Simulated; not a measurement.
# HgC4O6, a composed functional: a self-consistent calculation at fixed positions

Program: an electronic-structure code (development build), plane waves with its own PAW datasets. The cell is a known structure type with other elements put in, at an estimated volume. It was generated, and needn't be a real material.

## Input

Lengths are in Å, energies in eV and positions fractional. Keys for the starting density, mixing and convergence are left out.

```yaml
crystal:
  lattice:
    - [4.754987, 0.0, 0.0]
    - [-1.622865, 5.255613, 0.0]
    - [-2.02962, -2.241867, 5.337482]
  atoms:
    - { symbol: Hg, position: [0.0, 0.0, 0.0] }
    - { symbol: C, position: [0.211, 0.131, 0.8091] }
    - { symbol: C, position: [0.789, 0.869, 0.1909] }
    - { symbol: O, position: [0.3881, 0.0127, 0.7443] }
    - { symbol: O, position: [0.6119, 0.9873, 0.2557] }
    - { symbol: C, position: [0.192, 0.324, 0.7372] }
    - { symbol: C, position: [0.808, 0.676, 0.2628] }
    - { symbol: O, position: [0.3306, 0.4104, 0.617] }
    - { symbol: O, position: [0.6694, 0.5896, 0.383] }
    - { symbol: O, position: [0.028, 0.4587, 0.7829] }
    - { symbol: O, position: [0.972, 0.5413, 0.2171] }
kpoints:
  mp_grid: { grid: [5, 4, 4], shift: [0.0, 0.0, 0.0] }
magnetization:
  spin_polarized: false
scf:
  occupations: { method: fermi_dirac, width: 0.0255 }
  lower_state_search: "off"
hamiltonian:
  pseudopotentials: { kind: paw }
  xc: { exchange: rpw86, correlation: none }
basis:
  ecutwfc: 420
```

## Result

- Free energy: -18134.6108 eV per cell, -1648.6010 eV per atom (its zero depends on the PAW datasets)
- Energy extrapolated to zero smearing: -18134.5986 eV per cell
- Valence electrons: 72
- k-points at the start of the run: 42
- Spin: not polarised

Electrons near each atom are the smooth valence density's integral over a sphere (radii in Å: Hg 1.40, C 1.06, O 0.95). The spheres may overlap, only waves up to 11 Å⁻¹ are summed, and the values aren't ionic charges.

| Atom | Electrons |
|---|---|
| Hg 1 | 19.02 |
| C 2 | 5.17 |
| C 3 | 5.17 |
| O 4 | 5.72 |
| O 5 | 5.72 |
| C 6 | 6.15 |
| C 7 | 6.15 |
| O 8 | 5.86 |
| O 9 | 5.86 |
| O 10 | 5.79 |
| O 11 | 5.79 |

Long-wave Fourier components of the smooth valence density, as its integral over the cell times exp(-iG·r), in electrons:

| h k l | d, Å | Re | Im |
|---|---|---|---|
| 0 0 1 | 5.338 | 12.3 | 0.00 |
| 0 1 0 | 4.846 | 8.96 | 0.00 |
| 0 1 -1 | 4.577 | 5.33 | 0.00 |
| 1 0 -1 | 4.269 | -2.76 | 0.00 |
| 1 0 0 | 4.084 | 15.8 | 0.00 |
| 1 -1 0 | 4.059 | 16.1 | 0.00 |
| 1 -1 -1 | 3.419 | 8.96 | 0.00 |
| 1 -1 1 | 3.071 | 5.27 | 0.00 |
| 0 1 1 | 3.048 | 30.6 | 0.00 |
| 1 1 -1 | 3.024 | 7.66 | 0.00 |
| 1 0 -2 | 2.887 | 13.1 | 0.00 |
| 0 1 -2 | 2.850 | 12.0 | 0.00 |
| 1 0 1 | 2.719 | 35.5 | 0.00 |
| 0 0 2 | 2.669 | -10.1 | 0.00 |

This state isn't known to be the ground state.
